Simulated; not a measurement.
# SrTiO3, PBE0: a self-consistent calculation at fixed positions

Program: an electronic-structure code (development build), plane waves with its own PAW datasets. The cell is a known structure type with other elements put in, then strained and with its atoms displaced. It was generated, and needn't be a real material.

## Input

Lengths are in Å, energies in eV and positions fractional. Keys for the starting density, mixing and convergence are left out.

```yaml
crystal:
  lattice:
    - [3.942369, 0.002149, -0.009701]
    - [0.002149, 3.962493, 0.006546]
    - [-0.009745, 0.006575, 3.952239]
  atoms:
    - { symbol: Sr, position: [0.008148, 0.001294, 0.988499] }
    - { symbol: Ti, position: [0.505565, 0.496385, 0.507779], spin: 1.0 }
    - { symbol: O, position: [0.483405, 0.501481, 0.012998] }
    - { symbol: O, position: [0.503603, 0.002979, 0.49379] }
    - { symbol: O, position: [0.996742, 0.498546, 0.490463] }
kpoints:
  mp_grid: { grid: [3, 3, 3], shift: [0, 0, 0] }
magnetization:
  spin_polarized: true
scf:
  occupations: { method: fermi_dirac, width: 0.0759 }
hamiltonian:
  pseudopotentials: { kind: paw }
  xc: pbe0
basis:
  ecutwfc: 420
```

## Result

The hybrid ran on the mesh above. Its free energy and density were then corrected to a 5×5×5 mesh, by adding the change that a PBE run showed between the two meshes.

- Free energy: -7756.4110 eV per cell, -1551.2822 eV per atom (its zero depends on the PAW datasets)
- Valence electrons: 40
- k-points at the start of the run: 14
- Spin: collinear, with every site's spin moment under 0.01 μB

Electrons near each atom are the smooth valence density's integral over a sphere (radii in Å: Sr 1.40, Ti 1.40, O 0.95). The spheres may overlap, only waves up to 11 Å⁻¹ are summed, and the values aren't ionic charges.

| Atom | Electrons |
|---|---|
| Sr 1 | 8.02 |
| Ti 2 | 11.77 |
| O 3 | 5.76 |
| O 4 | 5.76 |
| O 5 | 5.76 |

Long-wave Fourier components of the smooth valence density, as its integral over the cell times exp(-iG·r), in electrons:

| h k l | d, Å | Re | Im |
|---|---|---|---|
| 0 1 0 | 3.962 | -7.60 | -0.34 |
| 0 0 1 | 3.952 | -7.60 | -0.09 |
| 1 0 0 | 3.942 | -7.56 | -0.33 |
| 0 1 1 | 2.803 | 6.57 | 0.71 |
| 1 0 -1 | 2.798 | 6.61 | -1.35 |
| 1 1 0 | 2.796 | 6.55 | 0.13 |
| 0 1 -1 | 2.794 | 6.54 | -0.14 |
| 1 -1 0 | 2.793 | 6.51 | -0.12 |
| 1 0 1 | 2.784 | 6.52 | -0.85 |
| 1 -1 -1 | 2.287 | 8.32 | 0.08 |
| 1 1 -1 | 2.284 | 8.30 | -0.36 |
| 1 1 1 | 2.281 | 8.37 | 0.74 |
| 1 -1 1 | 2.275 | 8.35 | 1.18 |
| 0 2 0 | 1.981 | 15.9 | 0.06 |

This state isn't known to be the ground state. A hybrid can settle in a wrong state on a partly filled d or f shell, so these values are doubtful.
